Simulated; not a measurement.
# Rh3F9, r2SCAN: a self-consistent calculation at fixed positions

Program: an electronic-structure code (development build), plane waves with its own PAW datasets. The cell is strained, with displaced atoms. It was generated, and needn't be a real material.

## Input

Lengths are in Å, energies in eV and positions fractional. Keys for the starting density, mixing and convergence are left out.

```yaml
crystal:
  lattice:
    - [2.314639, 3.985831, 0.015542]
    - [-2.535558, 4.113378, -0.033433]
    - [0.068344, -0.014414, 6.518978]
  atoms:
    - { symbol: Rh, position: [0.002756, 0.994262, 0.997686] }
    - { symbol: Rh, position: [0.331348, 0.332845, 0.667016] }
    - { symbol: Rh, position: [0.675587, 0.663909, 0.332003] }
    - { symbol: F, position: [0.661056, 0.00407, 0.499465] }
    - { symbol: F, position: [0.332003, 0.662742, 0.501102] }
    - { symbol: F, position: [0.996786, 0.336637, 0.504568] }
    - { symbol: F, position: [0.162465, 0.675036, 0.157678] }
    - { symbol: F, position: [0.156116, 0.177601, 0.167018] }
    - { symbol: F, position: [0.672819, 0.171632, 0.162564] }
    - { symbol: F, position: [0.830976, 0.332983, 0.835213] }
    - { symbol: F, position: [0.335746, 0.823858, 0.836186] }
    - { symbol: F, position: [0.821582, 0.838878, 0.836794] }
kpoints:
  mp_grid: { grid: [5, 4, 3], shift: [0.5, 0.0, 0.0] }
magnetization:
  spin_polarized: false
scf:
  occupations: { method: fermi_dirac, width: 0.0663 }
  lower_state_search: "off"
hamiltonian:
  pseudopotentials: { kind: paw }
  xc: r2scan
basis:
  ecutwfc: 500
```

## Result

- Free energy: -26519.2987 eV per cell, -2209.9416 eV per atom (its zero depends on the PAW datasets)
- Energy extrapolated to zero smearing: -26519.2560 eV per cell
- Valence electrons: 114
- k-points at the start of the run: 31
- Spin: not polarised

Electrons near each atom are the smooth valence density's integral over a sphere (radii in Å: Rh 1.40, F 0.96). The spheres may overlap, only waves up to 11 Å⁻¹ are summed, and the values aren't ionic charges.

| Atom | Electrons |
|---|---|
| Rh 1 | 19.79 |
| Rh 2 | 16.28 |
| Rh 3 | 16.15 |
| F 4 | 6.78 |
| F 5 | 6.77 |
| F 6 | 6.79 |
| F 7 | 6.86 |
| F 8 | 6.85 |
| F 9 | 6.89 |
| F 10 | 6.81 |
| F 11 | 6.89 |
| F 12 | 6.88 |

Long-wave Fourier components of the smooth valence density, as the integral over the cell of the density times exp(-iG·r), in electrons:

| h k l | d, Å | Re | Im |
|---|---|---|---|
| 0 0 1 | 6.518 | 0.87 | 0.48 |
| 0 1 0 | 4.258 | 5.33 | 0.06 |
| 1 0 0 | 4.061 | 6.80 | 0.77 |
| 1 1 0 | 4.045 | 5.99 | 0.32 |
| 0 1 -1 | 3.597 | 11.9 | 0.65 |
| 0 1 1 | 3.533 | 29.3 | 1.15 |
| 1 0 1 | 3.471 | 29.6 | -0.99 |
| 1 1 -1 | 3.443 | 29.8 | -0.06 |
| 1 1 1 | 3.432 | 12.1 | 0.30 |
| 1 0 -1 | 3.424 | 10.8 | 1.06 |
| 0 0 2 | 3.259 | 1.00 | -0.24 |
| 0 1 -2 | 2.613 | 33.3 | 0.09 |
| 0 1 2 | 2.563 | -10.2 | 1.26 |
| 1 0 2 | 2.561 | -10.6 | -1.29 |

This state isn't known to be the ground state.
